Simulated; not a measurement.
# Cs2PdC2, a composed functional: a self-consistent calculation at fixed positions

Program: an electronic-structure code (development build), plane waves with its own PAW datasets. The cell is disordered. It was generated, and needn't be a real material.

## Input

Lengths are in Å, energies in eV and positions fractional. Keys for the starting density, mixing and convergence are left out.

```yaml
crystal:
  lattice:
    - [5.455705, 1.171361, 0.435014]
    - [-0.643698, 5.241025, -0.637273]
    - [0.343945, 0.444994, 4.970371]
  atoms:
    - { symbol: Cs, position: [0.645675, 0.807632, 0.568129] }
    - { symbol: Cs, position: [0.168569, 0.283836, 0.337568] }
    - { symbol: Pd, position: [0.719532, 0.272575, 0.99007] }
    - { symbol: C, position: [0.083901, 0.89881, 0.938084] }
    - { symbol: C, position: [0.003253, 0.55663, 0.86312] }
kpoints:
  mp_grid: { grid: [3, 4, 4], shift: [0.0, 0.0, 0.0] }
magnetization:
  spin_polarized: false
scf:
  occupations: { method: fermi_dirac }
  lower_state_search: "off"
hamiltonian:
  pseudopotentials: { kind: paw }
  xc: { exchange: r2scan, correlation: pbe }
basis:
  ecutwfc: 500
```

## Result

- Free energy: -18851.3816 eV per cell, -3770.2763 eV per atom (its zero depends on the PAW datasets)
- Energy extrapolated to zero smearing: -18851.3687 eV per cell
- Valence electrons: 44
- k-points at the start of the run: 26
- Spin: not polarised

Electrons near each atom are the smooth valence density's integral over a sphere (radii in Å: Cs 1.40, Pd 1.40, C 1.06). The spheres may overlap, only waves up to 11 Å⁻¹ are summed, and the values aren't ionic charges.

| Atom | Electrons |
|---|---|
| Cs 1 | 6.71 |
| Cs 2 | 6.72 |
| Pd 3 | 17.12 |
| C 4 | 3.16 |
| C 5 | 3.25 |

Long-wave Fourier components of the smooth valence density, as its integral over the cell times exp(-iG·r), in electrons:

| h k l | d, Å | Re | Im |
|---|---|---|---|
| 1 0 0 | 5.502 | 2.86 | 13.1 |
| 0 1 0 | 5.295 | -1.81 | -12.4 |
| 0 0 1 | 4.928 | 12.3 | 2.30 |
| 1 0 1 | 4.019 | -2.16 | 11.0 |
| 1 1 0 | 3.992 | 5.27 | -0.69 |
| 0 1 -1 | 3.708 | 3.20 | -12.7 |
| 1 -1 0 | 3.660 | -8.82 | -1.54 |
| 0 1 1 | 3.515 | -7.59 | -12.1 |
| 1 0 -1 | 3.400 | 6.66 | 10.1 |
| 1 1 1 | 3.232 | 16.6 | 4.20 |
| 1 -1 1 | 3.171 | -12.6 | -13.8 |
| 1 1 -1 | 2.986 | 17.5 | 1.26 |
| 2 0 0 | 2.751 | -9.22 | -10.3 |
| 1 -1 -1 | 2.750 | -14.7 | -5.60 |

This state isn't known to be the ground state.
